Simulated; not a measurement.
# FeSi17C18, r2SCAN: a self-consistent calculation at fixed positions

Program: an electronic-structure code (development build), plane waves with its own PAW datasets. The cell is a crystal's, with a point defect. It was generated, and needn't be a real material.

## Input

Lengths are in Å, energies in eV and positions fractional. Keys for the starting density, mixing and convergence are left out.

```yaml
crystal:
  lattice:
    - [9.27511688, 0.0, 0.0]
    - [-4.63755844, 8.03248684, 0.0]
    - [0.0, 0.0, 4.99310459]
  atoms:
    - { symbol: Fe, position: [0.111111111, 0.888888889, 0.0] }
    - { symbol: Si, position: [0.111111111, 0.222222222, 0.0] }
    - { symbol: Si, position: [0.111111111, 0.555555556, 0.0] }
    - { symbol: Si, position: [0.444444444, 0.888888889, 0.0] }
    - { symbol: Si, position: [0.444444444, 0.222222222, 0.0] }
    - { symbol: Si, position: [0.444444444, 0.555555556, 0.0] }
    - { symbol: Si, position: [0.777777778, 0.888888889, 0.0] }
    - { symbol: Si, position: [0.777777778, 0.222222222, 0.0] }
    - { symbol: Si, position: [0.777777778, 0.555555556, 0.0] }
    - { symbol: Si, position: [0.222222222, 0.777777778, 0.5] }
    - { symbol: Si, position: [0.222222222, 0.111111111, 0.5] }
    - { symbol: Si, position: [0.222222222, 0.444444444, 0.5] }
    - { symbol: Si, position: [0.555555556, 0.777777778, 0.5] }
    - { symbol: Si, position: [0.555555556, 0.111111111, 0.5] }
    - { symbol: Si, position: [0.555555556, 0.444444444, 0.5] }
    - { symbol: Si, position: [0.888888889, 0.777777778, 0.5] }
    - { symbol: Si, position: [0.888888889, 0.111111111, 0.5] }
    - { symbol: Si, position: [0.888888889, 0.444444444, 0.5] }
    - { symbol: C, position: [0.111111111, 0.888888889, 0.385905932] }
    - { symbol: C, position: [0.111111111, 0.222222222, 0.379] }
    - { symbol: C, position: [0.111111111, 0.555555556, 0.379] }
    - { symbol: C, position: [0.444444444, 0.888888889, 0.379] }
    - { symbol: C, position: [0.444444444, 0.222222222, 0.379] }
    - { symbol: C, position: [0.444444444, 0.555555556, 0.379] }
    - { symbol: C, position: [0.777777778, 0.888888889, 0.379] }
    - { symbol: C, position: [0.777777778, 0.222222222, 0.379] }
    - { symbol: C, position: [0.777777778, 0.555555556, 0.379] }
    - { symbol: C, position: [0.224255333, 0.775744667, 0.876785943] }
    - { symbol: C, position: [0.224255333, 0.115177332, 0.876785943] }
    - { symbol: C, position: [0.222222222, 0.444444444, 0.879] }
    - { symbol: C, position: [0.555555556, 0.777777778, 0.879] }
    - { symbol: C, position: [0.555555556, 0.111111111, 0.879] }
    - { symbol: C, position: [0.555555556, 0.444444444, 0.879] }
    - { symbol: C, position: [0.884822668, 0.775744667, 0.876785943] }
    - { symbol: C, position: [0.888888889, 0.111111111, 0.879] }
    - { symbol: C, position: [0.888888889, 0.444444444, 0.879] }
kpoints:
  mp_grid: { grid: [3, 3, 4], shift: [0.0, 0.0, 0.0] }
magnetization:
  spin_polarized: true
  initial_magnetization: 5.0
scf:
  occupations: { method: gaussian, width: 0.0528 }
hamiltonian:
  pseudopotentials: { kind: paw }
  xc: r2scan
basis:
  ecutwfc: 500
total_charge: -1
```

## Result

- Free energy: -19875.9529 eV per cell, -552.1098 eV per atom (its zero depends on the PAW datasets)
- Energy extrapolated to zero smearing: -19875.9529 eV per cell
- Valence electrons: 157
- k-points at the start of the run: 10
- Spin: collinear
- Total spin moment of the cell: about -5.0 μB

Electrons near each atom are the smooth valence density's integral over a sphere (radii in Å: Fe 1.40, Si 1.40, C 1.06). The spheres may overlap, only waves up to 11 Å⁻¹ are summed, and the values aren't ionic charges. The spin moments are the program's own, from other spheres that don't overlap.

| Atom | Electrons | Spin moment, μB |
|---|---|---|
| Fe 1 | 16.45 | -3.22 |
| Si 2 | 4.57 | -0.01 |
| Si 3 | 4.57 | -0.01 |
| Si 4 | 4.57 | -0.01 |
| Si 5 | 4.57 | -0.01 |
| Si 6 | 4.54 | 0.00 |
| Si 7 | 4.57 | -0.01 |
| Si 8 | 4.56 | 0.00 |
| Si 9 | 4.57 | -0.01 |
| Si 10 | 4.58 | -0.02 |
| Si 11 | 4.58 | -0.02 |
| Si 12 | 4.55 | 0.00 |
| Si 13 | 4.55 | 0.00 |
| Si 14 | 4.55 | 0.00 |
| Si 15 | 4.55 | 0.00 |
| Si 16 | 4.58 | -0.02 |
| Si 17 | 4.55 | 0.00 |
| Si 18 | 4.55 | 0.00 |
| C 19 | 4.29 | -0.10 |
| C 20 | 4.31 | -0.01 |
| C 21 | 4.31 | -0.01 |
| C 22 | 4.31 | -0.01 |
| C 23 | 4.31 | -0.01 |
| C 24 | 4.31 | 0.00 |
| C 25 | 4.31 | -0.01 |
| C 26 | 4.31 | 0.00 |
| C 27 | 4.31 | -0.01 |
| C 28 | 4.30 | -0.09 |
| C 29 | 4.30 | -0.09 |
| C 30 | 4.31 | -0.02 |
| C 31 | 4.31 | -0.02 |
| C 32 | 4.31 | 0.00 |
| C 33 | 4.31 | -0.02 |
| C 34 | 4.30 | -0.09 |
| C 35 | 4.31 | 0.00 |
| C 36 | 4.31 | 0.00 |

Long-wave Fourier components of the smooth valence density, as its integral over the cell times exp(-iG·r), in electrons:

| h k l | d, Å | Re | Im |
|---|---|---|---|
| 0 1 0 | 8.033 | 8.93 | 7.60 |
| 1 0 0 | 8.033 | 8.93 | -7.60 |
| 1 -1 0 | 8.033 | 2.11 | -11.5 |
| 0 0 1 | 4.993 | 11.3 | 0.31 |
| 1 1 0 | 4.638 | 11.1 | 0.00 |
| 1 -2 0 | 4.638 | -5.55 | -9.62 |
| 2 -1 0 | 4.638 | -5.55 | -9.62 |
| 0 1 1 | 4.241 | 8.25 | 7.08 |
| 0 1 -1 | 4.241 | 8.46 | 7.06 |
| 1 0 1 | 4.241 | 8.46 | -7.06 |
| 1 0 -1 | 4.241 | 8.25 | -7.08 |
| 1 -1 1 | 4.241 | 2.00 | -10.7 |
| 1 -1 -1 | 4.241 | 1.89 | -10.9 |
| 0 2 0 | 4.016 | 1.61 | 10.8 |

This state isn't known to be the ground state.
